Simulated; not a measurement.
# Cs4As6, r2SCANh: a self-consistent calculation at fixed positions

Program: an electronic-structure code (development build), plane waves with its own PAW datasets. The cell is a known structure type with other elements put in, at an estimated volume. It was generated, and needn't be a real material.

## Input

Lengths are in Å, energies in eV and positions fractional. Keys for the starting density, mixing and convergence are left out.

```yaml
crystal:
  lattice:
    - [-5.119173, 0.0, 4.845041]
    - [5.119173, 0.0, 4.845041]
    - [0.0, 7.699807, 4.845041]
  atoms:
    - { symbol: Cs, position: [0.75, 0.25, 0.5] }
    - { symbol: Cs, position: [0.25, 0.75, 0.5] }
    - { symbol: As, position: [0.1246, 0.1246, 0.1424] }
    - { symbol: As, position: [0.267, 0.267, 0.8576] }
    - { symbol: As, position: [0.8754, 0.8754, 0.8576] }
    - { symbol: As, position: [0.733, 0.733, 0.1424] }
    - { symbol: As, position: [0.8565, 0.8565, 0.287] }
    - { symbol: As, position: [0.1435, 0.1435, 0.713] }
    - { symbol: Cs, position: [0.71227, 0.28773, 0.0] }
    - { symbol: Cs, position: [0.28773, 0.71227, 0.0] }
kpoints:
  mp_grid: { grid: [2, 2, 1], shift: [0, 0, 0] }
magnetization:
  spin_polarized: false
scf:
  occupations: { method: fermi_dirac }
hamiltonian:
  pseudopotentials: { kind: paw }
  xc: r2scanh
basis:
  ecutwfc: 500
```

## Result

The hybrid ran on the mesh above. Its free energy and density were then corrected to a 3×3×3 mesh, by adding the change that an r2SCAN run showed between the two meshes.

- Free energy: -51934.0705 eV per cell, -5193.4071 eV per atom (its zero depends on the PAW datasets)
- Valence electrons: 126
- k-points at the start of the run: 3
- Spin: not polarised

Electrons near each atom are the smooth valence density's integral over a sphere (radii in Å: Cs 1.40, As 1.40). The spheres may overlap, only waves up to 11 Å⁻¹ are summed, and the values aren't ionic charges.

| Atom | Electrons |
|---|---|
| Cs 1 | 6.68 |
| Cs 2 | 6.68 |
| As 3 | 14.46 |
| As 4 | 14.46 |
| As 5 | 14.46 |
| As 6 | 14.46 |
| As 7 | 14.44 |
| As 8 | 14.44 |
| Cs 9 | 6.70 |
| Cs 10 | 6.70 |

Long-wave Fourier components of the smooth valence density, as its integral over the cell times exp(-iG·r), in electrons:

| h k l | d, Å | Re | Im |
|---|---|---|---|
| 0 0 1 | 7.700 | 28.7 | 0.00 |
| 1 0 0 | 6.401 | 30.1 | 0.00 |
| 0 1 0 | 6.401 | 30.1 | 0.00 |
| 0 1 1 | 6.401 | 30.1 | 0.00 |
| 1 0 1 | 6.401 | 30.1 | 0.00 |
| 1 -1 0 | 5.119 | 55.1 | 0.00 |
| 1 1 1 | 4.845 | -14.3 | 0.00 |
| 1 -1 -1 | 4.263 | 25.6 | 0.00 |
| 1 -1 1 | 4.263 | 25.6 | 0.00 |
| 1 0 -1 | 4.147 | -20.5 | 0.00 |
| 0 1 2 | 4.147 | -20.5 | 0.00 |
| 0 1 -1 | 4.147 | -20.5 | 0.00 |
| 1 0 2 | 4.147 | -20.5 | 0.00 |
| 1 1 0 | 4.101 | -9.88 | 0.00 |

This state isn't known to be the ground state.
